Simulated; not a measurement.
# DyC2N2, BLYP: a self-consistent calculation at fixed positions

Program: an electronic-structure code (development build), plane waves with its own PAW datasets. The system is an isolated atom, molecule or cluster in a periodic box.

## Input

Lengths are in Å, energies in eV and positions fractional. Keys for the starting density, mixing and convergence are left out.

```yaml
crystal:
  lattice:
    - [13.195545, 0.0, 0.0]
    - [0.0, 15.944658, 0.0]
    - [0.0, 0.0, 15.721107]
  atoms:
    - { symbol: Dy, position: [0.50155669, 0.500866002, 0.488264841] }
    - { symbol: C, position: [0.557068048, 0.396494253, 0.594596393] }
    - { symbol: "N", position: [0.579767301, 0.347777884, 0.64727677] }
    - { symbol: C, position: [0.441625032, 0.612189375, 0.396120037] }
    - { symbol: "N", position: [0.420232699, 0.652222116, 0.35272323] }
kpoints:
  mp_grid: { grid: [1, 1, 1], shift: [0.0, 0.0, 0.0] }
magnetization:
  spin_polarized: false
scf:
  occupations: { method: gaussian, width: 0.0548 }
  lower_state_search: "off"
hamiltonian:
  pseudopotentials: { kind: paw }
  xc: blyp
basis:
  ecutwfc: 420
```

## Result

- Free energy: -11893.3505 eV per cell, -2378.6701 eV per atom (its zero depends on the PAW datasets)
- Energy extrapolated to zero smearing: -11893.3085 eV per cell
- Valence electrons: 38
- k-points at the start of the run: 1
- Spin: not polarised

Electrons near each atom are the smooth valence density's integral over a sphere (radii in Å: Dy 1.40, C 1.06, N 1.02). The spheres may overlap, only waves up to 11 Å⁻¹ are summed, and the values aren't ionic charges.

| Atom | Electrons |
|---|---|
| Dy 1 | 17.86 |
| C 2 | 4.57 |
| N 3 | 5.18 |
| C 4 | 5.44 |
| N 5 | 5.75 |

Long-wave Fourier components of the smooth valence density, as its integral over the cell times exp(-iG·r), in electrons:

| h k l | d, Å | Re | Im |
|---|---|---|---|
| 0 1 0 | 15.945 | -31.0 | 0.29 |
| 0 0 1 | 15.721 | -31.5 | -1.56 |
| 1 0 0 | 13.195 | -35.2 | 0.14 |
| 0 1 1 | 11.195 | 36.6 | 1.25 |
| 0 1 -1 | 11.195 | 17.2 | -1.56 |
| 1 1 0 | 10.166 | 35.0 | -0.47 |
| 1 -1 0 | 10.166 | 23.3 | 0.07 |
| 1 0 1 | 10.107 | 24.0 | 1.31 |
| 1 0 -1 | 10.107 | 35.1 | -1.71 |
| 1 1 1 | 8.537 | -34.3 | -1.10 |
| 1 1 -1 | 8.537 | -24.3 | 1.85 |
| 1 -1 1 | 8.537 | -9.77 | -1.18 |
| 1 -1 -1 | 8.537 | -33.7 | 1.35 |
| 0 2 0 | 7.972 | 16.0 | -0.32 |

This state isn't known to be the ground state.
